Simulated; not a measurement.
# Ru2LiO6Cr3, PBE: a self-consistent calculation at fixed positions

Program: an electronic-structure code (development build), plane waves with its own PAW datasets. The cell is a known structure type with other elements put in, then strained and with its atoms displaced. It was generated, and needn't be a real material.

## Input

Lengths are in Å, energies in eV and positions fractional. Keys for the starting density, mixing and convergence are left out.

```yaml
crystal:
  lattice:
    - [2.411196, 4.138188, 0.02337]
    - [2.482992, -4.179712, 0.004331]
    - [1.622363, -0.027286, -5.951289]
  atoms:
    - { symbol: Ru, position: [0.327223, 0.66874, 0.002025] }
    - { symbol: Ru, position: [0.657695, 0.330798, 0.005632] }
    - { symbol: Li, position: [0.007733, 0.998755, 0.00365] }
    - { symbol: O, position: [0.388997, 0.386666, 0.844935] }
    - { symbol: O, position: [0.607909, 0.609838, 0.151622] }
    - { symbol: O, position: [0.719081, 0.074475, 0.836185] }
    - { symbol: O, position: [0.929433, 0.287906, 0.158823] }
    - { symbol: O, position: [0.283053, 0.921626, 0.167371] }
    - { symbol: O, position: [0.086074, 0.736716, 0.839051] }
    - { symbol: Cr, position: [0.83574, 0.181925, 0.494965] }
    - { symbol: Cr, position: [0.167302, 0.811472, 0.50938] }
    - { symbol: Cr, position: [0.504624, 0.499537, 0.498953] }
kpoints:
  mp_grid: { grid: [5, 4, 3], shift: [0.0, 0.5, 0.0] }
magnetization:
  spin_polarized: false
scf:
  occupations: { method: fermi_dirac }
  lower_state_search: "off"
hamiltonian:
  pseudopotentials: { kind: paw }
  xc: pbe
basis:
  ecutwfc: 420
```

## Result

- Free energy: -25489.2599 eV per cell, -2124.1050 eV per atom (its zero depends on the PAW datasets)
- Energy extrapolated to zero smearing: -25489.0196 eV per cell
- Valence electrons: 113
- k-points at the start of the run: 30
- Spin: not polarised

Electrons near each atom are the smooth valence density's integral over a sphere (radii in Å: Ru 1.40, Li 1.40, O 0.95, Cr 1.40). The spheres may overlap, only waves up to 11 Å⁻¹ are summed, and the values aren't ionic charges.

| Atom | Electrons |
|---|---|
| Ru 1 | 17.40 |
| Ru 2 | 17.21 |
| Li 3 | 4.81 |
| O 4 | 5.90 |
| O 5 | 5.94 |
| O 6 | 5.85 |
| O 7 | 5.93 |
| O 8 | 5.91 |
| O 9 | 5.92 |
| Cr 10 | 13.37 |
| Cr 11 | 13.41 |
| Cr 12 | 13.28 |

Long-wave Fourier components of the smooth valence density, as its integral over the cell times exp(-iG·r), in electrons:

| h k l | d, Å | Re | Im |
|---|---|---|---|
| 0 0 1 | 5.960 | 10.7 | -0.40 |
| 1 -1 0 | 4.159 | -14.3 | -0.69 |
| 0 1 0 | 4.138 | -12.0 | 0.29 |
| 1 0 0 | 4.084 | -10.6 | -0.95 |
| 0 1 1 | 3.832 | -7.49 | 0.93 |
| 1 0 1 | 3.779 | -8.30 | -0.60 |
| 1 -1 -1 | 3.418 | -7.99 | -0.90 |
| 1 -1 1 | 3.403 | -6.77 | -0.24 |
| 0 1 -1 | 3.086 | -6.12 | -1.03 |
| 1 0 -1 | 3.069 | -10.2 | -1.14 |
| 0 0 2 | 2.980 | 37.7 | -1.39 |
| 0 1 2 | 2.731 | -7.33 | 0.85 |
| 1 0 2 | 2.708 | -6.63 | 0.10 |
| 1 -1 -2 | 2.428 | -4.80 | -1.04 |

This state isn't known to be the ground state.
